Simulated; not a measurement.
# ZnCl2, a composed functional: a self-consistent calculation at fixed positions

Program: an electronic-structure code (development build), plane waves with its own PAW datasets. The cell is a known structure type with other elements put in, then strained and with its atoms displaced. It was generated, and needn't be a real material.

## Input

Lengths are in Å, energies in eV and positions fractional. Keys for the starting density, mixing and convergence are left out.

```yaml
crystal:
  lattice:
    - [3.80454, -0.011493, -0.0739]
    - [-1.912223, 3.268181, 0.024428]
    - [-0.111064, -2.197981, 5.819989]
  atoms:
    - { symbol: Zn, position: [0.022365, 0.000176, 0.98544] }
    - { symbol: Cl, position: [0.385288, 0.518405, 0.720329] }
    - { symbol: Cl, position: [0.710961, 0.59404, 0.212719] }
kpoints:
  mp_grid: { grid: [4, 4, 2], shift: [0, 0, 0] }
magnetization:
  spin_polarized: false
scf:
  occupations: { method: fermi_dirac }
hamiltonian:
  pseudopotentials: { kind: paw }
  xc: { exchange: pbe, correlation: pbe, exx: { coeff: 0.364 } }
basis:
  ecutwfc: 420
```

## Result

The hybrid ran on the mesh above. Its free energy and density were then corrected to a 6×6×3 mesh, by adding the change that a PBE run showed between the two meshes.

- Free energy: -5483.7922 eV per cell, -1827.9307 eV per atom (its zero depends on the PAW datasets)
- Valence electrons: 26
- k-points at the start of the run: 20
- Spin: not polarised

Electrons near each atom are the smooth valence density's integral over a sphere (radii in Å: Zn 1.40, Cl 1.28). The spheres may overlap, only waves up to 11 Å⁻¹ are summed, and the values aren't ionic charges.

| Atom | Electrons |
|---|---|
| Zn 1 | 11.02 |
| Cl 2 | 6.22 |
| Cl 3 | 6.26 |

Long-wave Fourier components of the smooth valence density, as its integral over the cell times exp(-iG·r), in electrons:

| h k l | d, Å | Re | Im |
|---|---|---|---|
| 0 0 1 | 5.808 | 10.7 | 1.08 |
| 1 -1 0 | 3.255 | 14.1 | -0.92 |
| 0 1 -1 | 3.211 | 6.89 | 0.29 |
| 1 0 0 | 3.198 | 4.64 | 0.03 |
| 1 0 -1 | 3.106 | 2.68 | 1.24 |
| 1 -1 1 | 3.051 | 3.73 | -1.67 |
| 0 1 0 | 3.047 | 1.84 | 2.47 |
| 0 0 2 | 2.904 | 2.03 | -1.23 |
| 1 -1 -1 | 2.667 | 11.9 | -2.48 |
| 0 1 -2 | 2.621 | 11.5 | -5.15 |
| 1 0 1 | 2.571 | 12.2 | -0.80 |
| 1 0 -2 | 2.434 | 8.75 | -3.85 |
| 0 1 1 | 2.372 | 8.17 | 0.55 |
| 1 -1 2 | 2.358 | 4.28 | -1.25 |

This state isn't known to be the ground state.
